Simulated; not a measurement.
# Se8P2Os6, RPBE: a self-consistent calculation at fixed positions

Program: an electronic-structure code (development build), plane waves with its own PAW datasets. The cell is a known structure type with other elements put in, then strained and with its atoms displaced. It was generated, and needn't be a real material.

## Input

Lengths are in Å, energies in eV and positions fractional. Keys for the starting density, mixing and convergence are left out.

```yaml
crystal:
  lattice:
    - [7.387659, 0.001156, -0.00988]
    - [0.001001, 6.413321, 0.006694]
    - [-0.008197, 0.006411, 6.171293]
  atoms:
    - { symbol: Se, position: [0.507406, 0.356607, 0.140523] }
    - { symbol: Se, position: [0.991817, 0.645278, 0.635053] }
    - { symbol: Se, position: [0.25298, 0.137599, 0.63284] }
    - { symbol: Se, position: [0.244304, 0.867757, 0.129587] }
    - { symbol: Se, position: [0.749186, 0.133685, 0.631997] }
    - { symbol: Se, position: [0.760375, 0.860254, 0.121378] }
    - { symbol: P, position: [0.509836, 0.660585, 0.980698] }
    - { symbol: P, position: [0.0015, 0.324354, 0.492471] }
    - { symbol: Os, position: [0.496259, 0.347073, 0.506262] }
    - { symbol: Os, position: [0.997744, 0.651933, 0.994154] }
    - { symbol: Se, position: [0.506428, 0.672786, 0.648794] }
    - { symbol: Se, position: [0.001929, 0.321802, 0.136761] }
    - { symbol: Os, position: [0.262268, 0.180512, 0.989112] }
    - { symbol: Os, position: [0.236984, 0.840888, 0.494763] }
    - { symbol: Os, position: [0.735827, 0.171412, 0.972406] }
    - { symbol: Os, position: [0.737725, 0.835678, 0.483893] }
kpoints:
  mp_grid: { grid: [3, 3, 3], shift: [0.0, 0.5, 0.5] }
magnetization:
  spin_polarized: false
scf:
  occupations: { method: fermi_dirac }
  lower_state_search: "off"
hamiltonian:
  pseudopotentials: { kind: paw }
  xc: rpbe
basis:
  ecutwfc: 420
```

## Result

- Free energy: -113686.2661 eV per cell, -7105.3916 eV per atom (its zero depends on the PAW datasets)
- Energy extrapolated to zero smearing: -113686.0755 eV per cell
- Valence electrons: 234
- k-points at the start of the run: 14
- Spin: not polarised

Electrons near each atom are the smooth valence density's integral over a sphere (radii in Å: Se 1.40, P 1.39, Os 1.40). The spheres may overlap, only waves up to 11 Å⁻¹ are summed, and the values aren't ionic charges.

| Atom | Electrons |
|---|---|
| Se 1 | 15.92 |
| Se 2 | 15.79 |
| Se 3 | 16.16 |
| Se 4 | 15.77 |
| Se 5 | 16.22 |
| Se 6 | 15.90 |
| P 7 | 5.13 |
| P 8 | 4.92 |
| Os 9 | 15.21 |
| Os 10 | 15.27 |
| Se 11 | 16.02 |
| Se 12 | 15.79 |
| Os 13 | 15.48 |
| Os 14 | 15.46 |
| Os 15 | 15.56 |
| Os 16 | 15.55 |

Long-wave Fourier components of the smooth valence density, as its integral over the cell times exp(-iG·r), in electrons:

| h k l | d, Å | Re | Im |
|---|---|---|---|
| 1 0 0 | 7.388 | -1.17 | 1.93 |
| 0 1 0 | 6.413 | 14.5 | -1.50 |
| 0 0 1 | 6.171 | 1.20 | 4.06 |
| 1 1 0 | 4.844 | -1.94 | 14.4 |
| 1 -1 0 | 4.842 | 2.99 | -16.4 |
| 1 0 -1 | 4.742 | 18.7 | 2.99 |
| 1 0 1 | 4.730 | 15.6 | -1.95 |
| 0 1 1 | 4.452 | -3.55 | -17.7 |
| 0 1 -1 | 4.442 | 0.04 | -17.8 |
| 1 -1 -1 | 3.816 | -6.67 | 3.18 |
| 1 1 -1 | 3.811 | -7.09 | 4.64 |
| 1 1 1 | 3.810 | -8.08 | -1.39 |
| 1 -1 1 | 3.803 | -8.55 | -4.44 |
| 2 0 0 | 3.694 | -16.4 | -3.35 |

This state isn't known to be the ground state.
